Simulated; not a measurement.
# Br6NaYRb2, PBE: a self-consistent calculation at fixed positions

Program: an electronic-structure code (development build), plane waves with its own PAW datasets. The cell is a crystal's, with a point defect. It was generated, and needn't be a real material.

## Input

Lengths are in Å, energies in eV and positions fractional. Keys for the starting density, mixing and convergence are left out.

```yaml
crystal:
  lattice:
    - [0.037508, 5.614601, 5.628612]
    - [5.636076, 0.015559, 5.650561]
    - [5.641451, 5.641924, 0.010185]
  atoms:
    - { symbol: Br, position: [0.46091, 0.535614, 0.504927] }
    - { symbol: Br, position: [0.794281, 0.204807, 0.203717] }
    - { symbol: Br, position: [0.272848, 0.717036, 0.292244] }
    - { symbol: Br, position: [0.254867, 0.744378, 0.737354] }
    - { symbol: Br, position: [0.778405, 0.224577, 0.765528] }
    - { symbol: Na, position: [0.224728, 0.25336, 0.735522] }
    - { symbol: Br, position: [0.756391, 0.783065, 0.225292] }
    - { symbol: "Y", position: [0.991349, 0.965628, 0.028465] }
    - { symbol: Rb, position: [0.242639, 0.232659, 0.264355] }
    - { symbol: Rb, position: [0.765175, 0.701103, 0.766526] }
kpoints:
  mp_grid: { grid: [3, 3, 3], shift: [0.0, 0.5, 0.0] }
magnetization:
  spin_polarized: false
scf:
  occupations: { method: fermi_dirac, width: 0.0134 }
  lower_state_search: "off"
hamiltonian:
  pseudopotentials: { kind: paw }
  xc: pbe
basis:
  ecutwfc: 420
```

## Result

- Free energy: -28576.2348 eV per cell, -2857.6235 eV per atom (its zero depends on the PAW datasets)
- Energy extrapolated to zero smearing: -28576.2334 eV per cell
- Valence electrons: 80
- k-points at the start of the run: 14
- Spin: not polarised

Electrons near each atom are the smooth valence density's integral over a sphere (radii in Å: Br 1.40, Na 1.40, Y 1.40, Rb 1.40). The spheres may overlap, only waves up to 11 Å⁻¹ are summed, and the values aren't ionic charges.

| Atom | Electrons |
|---|---|
| Br 1 | 6.37 |
| Br 2 | 6.27 |
| Br 3 | 6.24 |
| Br 4 | 6.18 |
| Br 5 | 6.11 |
| Na 6 | 8.22 |
| Br 7 | 6.25 |
| Y 8 | 9.29 |
| Rb 9 | 7.42 |
| Rb 10 | 7.42 |

Long-wave Fourier components of the smooth valence density, as its integral over the cell times exp(-iG·r), in electrons:

| h k l | d, Å | Re | Im |
|---|---|---|---|
| 1 1 1 | 6.519 | 6.54 | -0.73 |
| 0 0 1 | 6.504 | 3.58 | 1.34 |
| 0 1 0 | 6.495 | 3.95 | 0.74 |
| 1 0 0 | 6.462 | 7.48 | -3.32 |
| 1 1 0 | 5.634 | 9.50 | 0.45 |
| 1 0 1 | 5.620 | 14.1 | 8.27 |
| 0 1 1 | 5.620 | 14.6 | -5.83 |
| 1 2 1 | 3.990 | 10.7 | 1.58 |
| 1 1 2 | 3.989 | 17.5 | 1.42 |
| 0 1 -1 | 3.983 | 10.5 | 4.34 |
| 2 1 1 | 3.975 | 11.4 | 3.58 |
| 1 0 -1 | 3.968 | 10.8 | 6.83 |
| 1 -1 0 | 3.959 | 16.6 | 5.58 |
| 2 2 1 | 3.402 | -1.23 | 5.09 |

This state isn't known to be the ground state.
